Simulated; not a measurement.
# CH4, PBE: a self-consistent calculation at fixed positions

Program: an electronic-structure code (development build), plane waves with its own PAW datasets. The system is an isolated atom, molecule or cluster in a periodic box.

## Input

Lengths are in Å, energies in eV and positions fractional. Keys for the starting density, mixing and convergence are left out.

```yaml
crystal:
  lattice:
    - [10.981013, 0.0, 0.0]
    - [0.0, 11.058514, 0.0]
    - [0.0, 0.0, 11.076081]
  atoms:
    - { symbol: C, position: [0.523483249, 0.490324159, 0.484897553] }
    - { symbol: H, position: [0.429932201, 0.504942188, 0.455258696] }
    - { symbol: H, position: [0.570067799, 0.573080884, 0.475846923] }
    - { symbol: H, position: [0.562848755, 0.426919116, 0.426242016] }
    - { symbol: H, position: [0.520270661, 0.464996083, 0.573757984] }
kpoints:
  mp_grid: { grid: [1, 1, 1], shift: [0.0, 0.0, 0.0] }
magnetization:
  spin_polarized: false
scf:
  occupations: { method: cold, width: 0.0142 }
  lower_state_search: "off"
hamiltonian:
  pseudopotentials: { kind: paw }
  xc: pbe
basis:
  ecutwfc: 420
```

## Result

- Free energy: -315.5267 eV per cell, -63.1053 eV per atom (its zero depends on the PAW datasets)
- Energy extrapolated to zero smearing: -315.5267 eV per cell
- Valence electrons: 8
- k-points at the start of the run: 1
- Spin: not polarised

Electrons near each atom are the smooth valence density's integral over a sphere (radii in Å: C 1.06, H 0.66). The spheres may overlap, only waves up to 11 Å⁻¹ are summed, and the values aren't ionic charges.

| Atom | Electrons |
|---|---|
| C 1 | 4.76 |
| H 2 | 0.87 |
| H 3 | 0.92 |
| H 4 | 0.92 |
| H 5 | 0.96 |

Long-wave Fourier components of the smooth valence density, as its integral over the cell times exp(-iG·r), in electrons:

| h k l | d, Å | Re | Im |
|---|---|---|---|
| 0 0 1 | 11.076 | -7.46 | -0.78 |
| 0 1 0 | 11.059 | -7.49 | -0.42 |
| 1 0 0 | 10.981 | -7.41 | 1.06 |
| 0 1 1 | 7.826 | 6.95 | 1.05 |
| 0 1 -1 | 7.826 | 7.04 | -0.36 |
| 1 0 1 | 7.798 | 7.02 | -0.30 |
| 1 0 -1 | 7.798 | 6.82 | -1.67 |
| 1 1 0 | 7.792 | 7.01 | -0.54 |
| 1 -1 0 | 7.792 | 6.90 | -1.35 |
| 1 1 1 | 6.373 | -6.58 | -0.12 |
| 1 1 -1 | 6.373 | -6.49 | 1.20 |
| 1 -1 1 | 6.373 | -6.58 | 0.63 |
| 1 -1 -1 | 6.373 | -6.34 | 1.81 |
| 0 0 2 | 5.538 | 6.06 | 1.37 |

This state isn't known to be the ground state.
